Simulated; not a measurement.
# V, a composed functional: a self-consistent calculation at fixed positions

Program: an electronic-structure code (development build), plane waves with its own PAW datasets. The cell is a known structure type with other elements put in, at an estimated volume. It was generated, and needn't be a real material.

## Input

Lengths are in Å, energies in eV and positions fractional. Keys for the starting density, mixing and convergence are left out.

```yaml
crystal:
  lattice:
    - [-1.591327, 1.591327, 1.591327]
    - [1.591327, -1.591327, 1.591327]
    - [1.591327, 1.591327, -1.591327]
  atoms:
    - { symbol: V, position: [0.0, 0.0, 0.0] }
kpoints:
  mp_grid: { grid: [8, 8, 8], shift: [0.0, 0.0, 0.0] }
magnetization:
  spin_polarized: false
scf:
  occupations: { method: fermi_dirac }
  lower_state_search: "off"
hamiltonian:
  pseudopotentials: { kind: paw }
  xc: { exchange: r2scan, correlation: pbesol }
basis:
  ecutwfc: 500
```

## Result

- Free energy: -2920.3146 eV per cell, -2920.3146 eV per atom (its zero depends on the PAW datasets)
- Energy extrapolated to zero smearing: -2920.2792 eV per cell
- Valence electrons: 13
- k-points at the start of the run: 29
- Spin: not polarised

Electrons near each atom are the smooth valence density's integral over a sphere (radii in Å: V 1.40). The spheres may overlap, only waves up to 11 Å⁻¹ are summed, and the values aren't ionic charges.

| Atom | Electrons |
|---|---|
| V 1 | 12.05 |

Long-wave Fourier components of the smooth valence density, as its integral over the cell times exp(-iG·r), in electrons:

| h k l | d, Å | Re | Im |
|---|---|---|---|
| 0 0 1 | 2.251 | 6.40 | 0.00 |
| 0 1 0 | 2.251 | 6.40 | 0.00 |
| 0 1 -1 | 2.251 | 6.40 | 0.00 |
| 1 0 0 | 2.251 | 6.40 | 0.00 |
| 1 0 -1 | 2.251 | 6.40 | 0.00 |
| 1 -1 0 | 2.251 | 6.40 | 0.00 |
| 1 1 -1 | 1.591 | 4.16 | 0.00 |
| 1 -1 1 | 1.591 | 4.16 | 0.00 |
| 1 -1 -1 | 1.591 | 4.16 | 0.00 |
| 2 -1 -1 | 1.299 | 2.79 | 0.00 |
| 0 1 1 | 1.299 | 2.79 | 0.00 |
| 0 1 -2 | 1.299 | 2.79 | 0.00 |
| 0 2 -1 | 1.299 | 2.79 | 0.00 |
| 1 0 1 | 1.299 | 2.79 | 0.00 |

This state isn't known to be the ground state.
